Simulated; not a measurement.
# O, PBE: a self-consistent calculation at fixed positions

Program: an electronic-structure code (development build), plane waves with its own PAW datasets. The system is an isolated atom, molecule or cluster in a periodic box.

## Input

Lengths are in Å, energies in eV and positions fractional. Keys for the starting density, mixing and convergence are left out.

```yaml
crystal:
  lattice:
    - [7.454147, 0.0, 0.0]
    - [0.0, 7.953485, 0.0]
    - [0.0, 0.0, 7.937144]
  atoms:
    - { symbol: O, position: [0.546917, 0.404996, 0.182458] }
kpoints:
  mp_grid: { grid: [1, 1, 1], shift: [0.0, 0.0, 0.0] }
magnetization:
  spin_polarized: false
scf:
  occupations: { method: fermi_dirac }
  lower_state_search: "off"
hamiltonian:
  pseudopotentials: { kind: paw }
  xc: pbe
basis:
  ecutwfc: 420
```

## Result

- Free energy: -560.3383 eV per cell, -560.3383 eV per atom (its zero depends on the PAW datasets)
- Energy extrapolated to zero smearing: -560.1473 eV per cell
- Valence electrons: 6
- k-points at the start of the run: 1
- Spin: not polarised

Electrons near each atom are the smooth valence density's integral over a sphere (radii in Å: O 0.95). The spheres may overlap, only waves up to 11 Å⁻¹ are summed, and the values aren't ionic charges.

| Atom | Electrons |
|---|---|
| O 1 | 5.00 |

Long-wave Fourier components of the smooth valence density, as its integral over the cell times exp(-iG·r), in electrons:

| h k l | d, Å | Re | Im |
|---|---|---|---|
| 0 1 0 | 7.954 | -4.69 | -3.19 |
| 0 0 1 | 7.937 | 2.34 | -5.17 |
| 1 0 0 | 7.454 | -5.39 | 1.64 |
| 0 1 1 | 5.618 | -4.58 | 2.81 |
| 0 1 -1 | 5.618 | 0.92 | -5.29 |
| 1 1 0 | 5.439 | 5.09 | 1.59 |
| 1 -1 0 | 5.439 | 3.35 | -4.15 |
| 1 0 1 | 5.434 | -0.69 | 5.29 |
| 1 0 -1 | 5.434 | -3.51 | -4.01 |
| 1 1 1 | 4.487 | 3.36 | -3.78 |
| 1 1 -1 | 4.487 | 0.62 | 5.02 |
| 1 -1 1 | 4.487 | -2.28 | -4.51 |
| 1 -1 -1 | 4.487 | 4.89 | 1.27 |
| 0 2 0 | 3.977 | 1.78 | 4.50 |

This state isn't known to be the ground state.
